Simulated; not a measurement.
# O4Zr2, a composed functional: a self-consistent calculation at fixed positions

Program: an electronic-structure code (development build), plane waves with its own PAW datasets. The cell is strained, with displaced atoms. It was generated, and needn't be a real material.

## Input

Lengths are in Å, energies in eV and positions fractional. Keys for the starting density, mixing and convergence are left out.

```yaml
crystal:
  lattice:
    - [3.6475982, -0.00423732, -0.0686836]
    - [-0.00423732, 3.59998876, 0.04426942]
    - [-0.09909319, 0.06386965, 5.38619136]
  atoms:
    - { symbol: O, position: [0.01221325, 0.47054729, 0.06580605] }
    - { symbol: O, position: [0.00367989, 0.50028545, 0.54511083] }
    - { symbol: O, position: [0.53303779, 0.00684005, 0.44653535] }
    - { symbol: O, position: [0.51764506, 0.98578216, 0.9519636] }
    - { symbol: Zr, position: [0.99817489, 0.00018717, 0.01527509] }
    - { symbol: Zr, position: [0.49403864, 0.50233035, 0.4913095] }
kpoints:
  mp_grid: { grid: [5, 5, 4], shift: [0.0, 0.0, 0.0] }
magnetization:
  spin_polarized: false
scf:
  occupations: { method: tetrahedron }
  lower_state_search: "off"
hamiltonian:
  pseudopotentials: { kind: paw }
  xc: { exchange: r2scan, correlation: pbesol }
basis:
  ecutwfc: 500
```

## Result

- Free energy: -10687.4423 eV per cell, -1781.2404 eV per atom (its zero depends on the PAW datasets)
- Valence electrons: 48
- k-points at the start of the run: 51
- Spin: not polarised

Electrons near each atom are the smooth valence density's integral over a sphere (radii in Å: O 0.95, Zr 1.40). The spheres may overlap, only waves up to 11 Å⁻¹ are summed, and the values aren't ionic charges.

| Atom | Electrons |
|---|---|
| O 1 | 6.08 |
| O 2 | 6.01 |
| O 3 | 6.05 |
| O 4 | 6.01 |
| Zr 5 | 11.78 |
| Zr 6 | 11.66 |

Long-wave Fourier components of the smooth valence density, as its integral over the cell times exp(-iG·r), in electrons:

| h k l | d, Å | Re | Im |
|---|---|---|---|
| 0 0 1 | 5.382 | -0.23 | -2.24 |
| 1 0 0 | 3.646 | 0.14 | 0.91 |
| 0 1 0 | 3.599 | 0.08 | -0.61 |
| 1 0 -1 | 3.072 | 11.6 | 0.36 |
| 0 1 1 | 3.026 | 11.6 | -0.18 |
| 1 0 1 | 2.968 | 11.3 | -0.99 |
| 0 1 -1 | 2.959 | 12.4 | -0.43 |
| 0 0 2 | 2.691 | 24.1 | -0.80 |
| 1 -1 0 | 2.563 | -6.56 | 2.98 |
| 1 1 0 | 2.559 | -6.68 | 0.93 |
| 1 -1 -1 | 2.354 | -0.09 | 0.90 |
| 1 1 -1 | 2.319 | -0.05 | -1.20 |
| 1 1 1 | 2.303 | 0.11 | -1.39 |
| 1 -1 1 | 2.276 | 0.62 | 0.67 |

This state isn't known to be the ground state.
